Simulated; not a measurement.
# Sn2Rh4O8, r2SCAN: a self-consistent calculation at fixed positions

Program: an electronic-structure code (development build), plane waves with its own PAW datasets. The cell is a known structure type with other elements put in, then strained and with its atoms displaced. It was generated, and needn't be a real material.

## Input

Lengths are in Å, energies in eV and positions fractional. Keys for the starting density, mixing and convergence are left out.

```yaml
crystal:
  lattice:
    - [-3.181017, 3.684242, 4.310698]
    - [3.335242, -3.338947, 4.161347]
    - [3.153209, 3.311139, -4.040794]
  atoms:
    - { symbol: Sn, position: [0.110878, 0.865609, 0.241421] }
    - { symbol: Sn, position: [0.873712, 0.124562, 0.735169] }
    - { symbol: Rh, position: [0.982333, 0.49363, 0.480866] }
    - { symbol: Rh, position: [0.49455, 0.529979, 0.50044] }
    - { symbol: Rh, position: [0.51411, 0.517013, 0.023503] }
    - { symbol: Rh, position: [0.513777, 0.996933, 0.007811] }
    - { symbol: O, position: [0.699019, 0.224142, 0.452738] }
    - { symbol: O, position: [0.249722, 0.257854, 0.527402] }
    - { symbol: O, position: [0.2598, 0.226521, 0.023392] }
    - { symbol: O, position: [0.247532, 0.716198, 0.959398] }
    - { symbol: O, position: [0.298401, 0.757373, 0.524142] }
    - { symbol: O, position: [0.76753, 0.312874, 0.034081] }
    - { symbol: O, position: [0.725151, 0.762215, 0.973073] }
    - { symbol: O, position: [0.753001, 0.721195, 0.459482] }
kpoints:
  mp_grid: { grid: [3, 4, 4], shift: [0.0, 0.5, 0.5] }
magnetization:
  spin_polarized: false
scf:
  occupations: { method: methfessel_paxton, width: 0.0108 }
  lower_state_search: "off"
hamiltonian:
  pseudopotentials: { kind: paw }
  xc: r2scan
basis:
  ecutwfc: 500
```

## Result

- Free energy: -42275.5165 eV per cell, -3019.6797 eV per atom (its zero depends on the PAW datasets)
- Energy extrapolated to zero smearing: -42275.5164 eV per cell
- Valence electrons: 144
- k-points at the start of the run: 24
- Spin: not polarised

Electrons near each atom are the smooth valence density's integral over a sphere (radii in Å: Sn 1.40, Rh 1.40, O 0.95). The spheres may overlap, only waves up to 11 Å⁻¹ are summed, and the values aren't ionic charges.

| Atom | Electrons |
|---|---|
| Sn 1 | 12.25 |
| Sn 2 | 12.26 |
| Rh 3 | 15.88 |
| Rh 4 | 16.05 |
| Rh 5 | 15.98 |
| Rh 6 | 16.02 |
| O 7 | 5.62 |
| O 8 | 5.57 |
| O 9 | 5.53 |
| O 10 | 5.60 |
| O 11 | 5.62 |
| O 12 | 5.62 |
| O 13 | 5.60 |
| O 14 | 5.64 |

Long-wave Fourier components of the smooth valence density, as its integral over the cell times exp(-iG·r), in electrons:

| h k l | d, Å | Re | Im |
|---|---|---|---|
| 1 0 0 | 5.603 | -16.1 | 4.26 |
| 0 1 0 | 5.239 | -15.0 | 4.61 |
| 0 1 -1 | 5.182 | 14.1 | -2.54 |
| 1 0 -1 | 5.054 | -16.4 | 0.21 |
| 1 -1 0 | 4.775 | 0.28 | 3.16 |
| 0 0 1 | 4.726 | -0.35 | -5.21 |
| 1 1 -1 | 4.224 | -1.64 | -0.15 |
| 1 -1 1 | 3.489 | -19.2 | -1.56 |
| 1 1 0 | 3.284 | 15.5 | -5.48 |
| 1 -1 -1 | 3.243 | 18.6 | -1.85 |
| 2 0 -1 | 3.207 | 16.0 | -3.94 |
| 0 2 -1 | 3.122 | -14.4 | 7.29 |
| 1 1 -2 | 3.030 | -15.5 | -1.46 |
| 1 0 1 | 2.960 | -24.8 | 0.65 |

This state isn't known to be the ground state.
